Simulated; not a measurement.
# Nd2N2Cl2, PBE: a self-consistent calculation at fixed positions

Program: an electronic-structure code (development build), plane waves with its own PAW datasets. The cell is a known structure type with other elements put in, then strained and with its atoms displaced. It was generated, and needn't be a real material.

## Input

Lengths are in Å, energies in eV and positions fractional. Keys for the starting density, mixing and convergence are left out.

```yaml
crystal:
  lattice:
    - [4.13752, -0.027572, 0.020242]
    - [-0.027572, 4.305512, -0.074317]
    - [0.034167, -0.12544, 6.872904]
  atoms:
    - { symbol: Nd, position: [0.995315, 0.499176, 0.176524] }
    - { symbol: Nd, position: [0.478731, 0.017251, 0.809449] }
    - { symbol: "N", position: [0.022569, 0.992268, 0.00249] }
    - { symbol: "N", position: [0.515651, 0.523011, 0.997695] }
    - { symbol: Cl, position: [0.023678, 0.480847, 0.631857] }
    - { symbol: Cl, position: [0.530685, 0.990381, 0.378275] }
kpoints:
  mp_grid: { grid: [4, 4, 3], shift: [0.5, 0.5, 0.0] }
magnetization:
  spin_polarized: false
scf:
  occupations: { method: fermi_dirac }
  lower_state_search: "off"
hamiltonian:
  pseudopotentials: { kind: paw }
  xc: pbe
basis:
  ecutwfc: 420
```

## Result

- Free energy: -17594.7854 eV per cell, -2932.4642 eV per atom (its zero depends on the PAW datasets)
- Energy extrapolated to zero smearing: -17594.2967 eV per cell
- Valence electrons: 52
- k-points at the start of the run: 24
- Spin: not polarised

Electrons near each atom are the smooth valence density's integral over a sphere (radii in Å: Nd 1.40, N 1.02, Cl 1.28). The spheres may overlap, only waves up to 11 Å⁻¹ are summed, and the values aren't ionic charges.

| Atom | Electrons |
|---|---|
| Nd 1 | 11.46 |
| Nd 2 | 11.45 |
| N 3 | 4.65 |
| N 4 | 4.63 |
| Cl 5 | 6.21 |
| Cl 6 | 6.21 |

Long-wave Fourier components of the smooth valence density, as its integral over the cell times exp(-iG·r), in electrons:

| h k l | d, Å | Re | Im |
|---|---|---|---|
| 0 0 1 | 6.870 | 10.4 | 0.68 |
| 0 1 0 | 4.303 | 0.02 | -0.54 |
| 1 0 0 | 4.137 | 0.08 | -0.91 |
| 0 1 -1 | 3.706 | -2.24 | -7.68 |
| 0 1 1 | 3.590 | 0.50 | 8.60 |
| 1 0 1 | 3.559 | 3.05 | -8.87 |
| 1 0 -1 | 3.529 | -1.41 | 7.55 |
| 0 0 2 | 3.435 | -2.50 | -0.89 |
| 1 -1 0 | 3.002 | -12.8 | -0.41 |
| 1 1 0 | 2.963 | -13.0 | -0.99 |
| 1 -1 1 | 2.783 | 7.04 | -2.40 |
| 1 1 -1 | 2.739 | 5.66 | -1.20 |
| 0 1 -2 | 2.732 | -0.14 | -13.3 |
| 1 -1 -1 | 2.719 | 4.67 | -1.95 |

This state isn't known to be the ground state.
